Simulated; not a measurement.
# HgLiRu2Ni8Tm2B2, a composed functional: a self-consistent calculation at fixed positions

Program: an electronic-structure code (development build), plane waves with its own PAW datasets. The cell is a stack of two films. It was generated, and needn't be a real material.

## Input

Lengths are in Å, energies in eV and positions fractional. Keys for the starting density, mixing and convergence are left out.

```yaml
crystal:
  lattice:
    - [4.812371, 0.01905, 0.00567]
    - [-2.422681, -4.069601, -0.027336]
    - [0.014136, 0.070537, 11.980016]
  atoms:
    - { symbol: Hg, position: [0.201516, 0.835026, 0.03754] }
    - { symbol: Li, position: [0.537477, 0.480698, 0.172502] }
    - { symbol: Ru, position: [0.873576, 0.172559, 0.101337] }
    - { symbol: Ru, position: [0.205248, 0.831267, 0.238496] }
    - { symbol: Ni, position: [0.031233, 0.682633, 0.399716] }
    - { symbol: Ni, position: [0.701573, 0.000322, 0.393799] }
    - { symbol: Tm, position: [0.366095, 0.339012, 0.398832] }
    - { symbol: Ni, position: [0.332981, 0.829602, 0.58716] }
    - { symbol: Ni, position: [0.86882, 0.8387, 0.598252] }
    - { symbol: Ni, position: [0.866062, 0.337828, 0.592073] }
    - { symbol: Ni, position: [0.861927, 0.35342, 0.881555] }
    - { symbol: Ni, position: [0.870236, 0.850514, 0.883775] }
    - { symbol: Ni, position: [0.362607, 0.860711, 0.874181] }
    - { symbol: B, position: [0.025779, 0.677385, 0.733348] }
    - { symbol: B, position: [0.689518, 0.026635, 0.737485] }
    - { symbol: Tm, position: [0.344398, 0.333103, 0.730916] }
kpoints:
  mp_grid: { grid: [4, 5, 2], shift: [0.5, 0.5, 0.5] }
magnetization:
  spin_polarized: false
scf:
  occupations: { method: gaussian, width: 0.0225 }
  lower_state_search: "off"
hamiltonian:
  pseudopotentials: { kind: paw }
  xc: { exchange: slater, correlation: pbe }
basis:
  ecutwfc: 420
```

## Result

- Free energy: -96478.3544 eV per cell, -6029.8971 eV per atom (its zero depends on the PAW datasets)
- Energy extrapolated to zero smearing: -96478.3458 eV per cell
- Valence electrons: 251
- k-points at the start of the run: 20
- Spin: not polarised

Electrons near each atom are the smooth valence density's integral over a sphere (radii in Å: Hg 1.40, Li 1.40, Ru 1.40, Ni 1.38, Tm 1.40, B 1.15). The spheres may overlap, only waves up to 11 Å⁻¹ are summed, and the values aren't ionic charges.

| Atom | Electrons |
|---|---|
| Hg 1 | 19.18 |
| Li 2 | 2.76 |
| Ru 3 | 14.64 |
| Ru 4 | 15.23 |
| Ni 5 | 18.08 |
| Ni 6 | 17.43 |
| Tm 7 | 21.00 |
| Ni 8 | 17.97 |
| Ni 9 | 17.98 |
| Ni 10 | 18.02 |
| Ni 11 | 17.94 |
| Ni 12 | 17.90 |
| Ni 13 | 18.55 |
| B 14 | 2.78 |
| B 15 | 2.71 |
| Tm 16 | 21.02 |

Long-wave Fourier components of the smooth valence density, as its integral over the cell times exp(-iG·r), in electrons:

| h k l | d, Å | Re | Im |
|---|---|---|---|
| 0 0 1 | 11.979 | -21.2 | 26.9 |
| 0 0 2 | 5.990 | 17.6 | 24.4 |
| 1 -1 0 | 4.154 | -30.4 | -12.2 |
| 1 0 0 | 4.125 | 26.9 | -12.3 |
| 0 1 0 | 4.060 | 25.3 | 21.9 |
| 0 0 3 | 3.993 | 6.07 | 4.69 |
| 1 -1 1 | 3.935 | -18.3 | 3.42 |
| 1 -1 -1 | 3.915 | -11.7 | -8.16 |
| 1 0 -1 | 3.905 | 19.2 | -2.01 |
| 1 0 1 | 3.896 | 0.86 | -3.80 |
| 0 1 -1 | 3.859 | 9.08 | 11.0 |
| 0 1 1 | 3.831 | 17.9 | -1.10 |
| 1 -1 2 | 3.427 | -18.6 | 6.58 |
| 1 0 -2 | 3.404 | 21.1 | 24.9 |

This state isn't known to be the ground state.
